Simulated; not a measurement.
# Rb4Mn2Lu2O8, a composed functional: a self-consistent calculation at fixed positions

Program: an electronic-structure code (development build), plane waves with its own PAW datasets. The cell is a known structure type with other elements put in, then strained and with its atoms displaced. It was generated, and needn't be a real material.

## Input

Lengths are in Å, energies in eV and positions fractional. Keys for the starting density, mixing and convergence are left out.

```yaml
crystal:
  lattice:
    - [5.904752, 0.019721, 0.001564]
    - [0.019969, 6.020561, -0.035346]
    - [-0.305708, -0.047967, 7.952894]
  atoms:
    - { symbol: Rb, position: [0.304217, 0.233224, 0.509286] }
    - { symbol: Rb, position: [0.696149, 0.742678, 0.488277] }
    - { symbol: Rb, position: [0.858824, 0.276435, 0.819462] }
    - { symbol: Rb, position: [0.129758, 0.761228, 0.186373] }
    - { symbol: Mn, position: [0.779538, 0.267358, 0.251771] }
    - { symbol: Mn, position: [0.254621, 0.752171, 0.741626] }
    - { symbol: Lu, position: [0.356233, 0.25786, 0.019515] }
    - { symbol: Lu, position: [0.635124, 0.765571, 0.972322] }
    - { symbol: O, position: [0.812522, 0.261534, 0.473347] }
    - { symbol: O, position: [0.192255, 0.750721, 0.549412] }
    - { symbol: O, position: [0.034631, 0.239418, 0.18324] }
    - { symbol: O, position: [0.953235, 0.767437, 0.825031] }
    - { symbol: O, position: [0.637921, 0.009426, 0.192941] }
    - { symbol: O, position: [0.359135, 0.536672, 0.825861] }
    - { symbol: O, position: [0.364061, 0.992348, 0.821406] }
    - { symbol: O, position: [0.646573, 0.469881, 0.176337] }
kpoints:
  mp_grid: { grid: [3, 3, 3], shift: [0.5, 0.5, 0.0] }
magnetization:
  spin_polarized: false
scf:
  occupations: { method: fermi_dirac }
  lower_state_search: "off"
hamiltonian:
  pseudopotentials: { kind: paw }
  xc: { exchange: { b88: 0.4, rpw86: 0.6 }, correlation: pbe }
basis:
  ecutwfc: 420
```

## Result

- Free energy: -55163.1176 eV per cell, -3447.6949 eV per atom (its zero depends on the PAW datasets)
- Energy extrapolated to zero smearing: -55162.9631 eV per cell
- Valence electrons: 164
- k-points at the start of the run: 14
- Spin: not polarised

Electrons near each atom are the smooth valence density's integral over a sphere (radii in Å: Rb 1.40, Mn 1.40, Lu 1.40, O 0.95). The spheres may overlap, only waves up to 11 Å⁻¹ are summed, and the values aren't ionic charges.

| Atom | Electrons |
|---|---|
| Rb 1 | 7.48 |
| Rb 2 | 7.48 |
| Rb 3 | 7.50 |
| Rb 4 | 7.49 |
| Mn 5 | 17.67 |
| Mn 6 | 17.96 |
| Lu 7 | 22.94 |
| Lu 8 | 22.98 |
| O 9 | 5.62 |
| O 10 | 5.81 |
| O 11 | 5.78 |
| O 12 | 5.60 |
| O 13 | 5.66 |
| O 14 | 5.87 |
| O 15 | 5.77 |
| O 16 | 5.88 |

Long-wave Fourier components of the smooth valence density, as its integral over the cell times exp(-iG·r), in electrons:

| h k l | d, Å | Re | Im |
|---|---|---|---|
| 0 0 1 | 7.953 | 39.3 | 1.43 |
| 0 1 0 | 6.020 | 0.49 | 0.29 |
| 1 0 0 | 5.900 | -20.7 | 0.02 |
| 0 1 -1 | 4.827 | 34.7 | -1.19 |
| 1 0 -1 | 4.827 | -51.7 | 3.48 |
| 0 1 1 | 4.773 | -33.4 | 0.53 |
| 1 0 1 | 4.654 | 3.34 | -4.08 |
| 1 1 0 | 4.227 | -1.02 | -4.86 |
| 1 -1 0 | 4.201 | -1.27 | 1.98 |
| 0 0 2 | 3.976 | 7.14 | 1.21 |
| 1 1 -1 | 3.789 | -24.8 | 2.57 |
| 1 -1 -1 | 3.744 | 26.7 | 3.53 |
| 1 -1 1 | 3.686 | 25.5 | 2.19 |
| 1 1 1 | 3.679 | -27.3 | 2.12 |

This state isn't known to be the ground state.
